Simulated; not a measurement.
# PrBi, PBE: a self-consistent calculation at fixed positions

Program: an electronic-structure code (development build), plane waves with its own PAW datasets. The cell matches entry 9008699 of the Crystallography Open Database, at 1.012 times its volume per atom.

## Input

Lengths are in Å, energies in eV and positions fractional. Keys for the starting density, mixing and convergence are left out.

```yaml
crystal:
  lattice:
    - [0.0, 3.236744, 3.236744]
    - [3.236744, 0.0, 3.236744]
    - [3.236744, 3.236744, 0.0]
  atoms:
    - { symbol: Pr, position: [0.0, 0.0, 0.0] }
    - { symbol: Bi, position: [0.5, 0.5, 0.5] }
kpoints:
  mp_grid: { grid: [5, 5, 5], shift: [0.0, 0.0, 0.0] }
magnetization:
  spin_polarized: false
scf:
  occupations: { method: fermi_dirac }
  lower_state_search: "off"
hamiltonian:
  pseudopotentials: { kind: paw }
  xc: pbe
basis:
  ecutwfc: 420
```

## Result

- Free energy: -19332.3329 eV per cell, -9666.1664 eV per atom (its zero depends on the PAW datasets)
- Energy extrapolated to zero smearing: -19332.0803 eV per cell
- Valence electrons: 28
- k-points at the start of the run: 10
- Spin: not polarised

Electrons near each atom are the smooth valence density's integral over a sphere (radii in Å: Pr 1.40, Bi 1.40). The spheres may overlap, only waves up to 11 Å⁻¹ are summed, and the values aren't ionic charges.

| Atom | Electrons |
|---|---|
| Pr 1 | 10.38 |
| Bi 2 | 13.04 |

Long-wave Fourier components of the smooth valence density, as its integral over the cell times exp(-iG·r), in electrons:

| h k l | d, Å | Re | Im |
|---|---|---|---|
| 0 0 1 | 3.737 | -2.52 | 0.00 |
| 0 1 0 | 3.737 | -2.52 | 0.00 |
| 1 0 0 | 3.737 | -2.52 | 0.00 |
| 1 1 1 | 3.737 | -2.52 | 0.00 |
| 0 1 1 | 3.237 | 14.7 | 0.00 |
| 1 0 1 | 3.237 | 14.7 | 0.00 |
| 1 1 0 | 3.237 | 14.7 | 0.00 |
| 0 1 -1 | 2.289 | 8.95 | 0.00 |
| 1 0 -1 | 2.289 | 8.95 | 0.00 |
| 1 1 2 | 2.289 | 8.95 | 0.00 |
| 1 2 1 | 2.289 | 8.95 | 0.00 |
| 1 -1 0 | 2.289 | 8.95 | 0.00 |
| 2 1 1 | 2.289 | 8.95 | 0.00 |
| 0 1 2 | 1.952 | -1.78 | 0.00 |

This state isn't known to be the ground state.
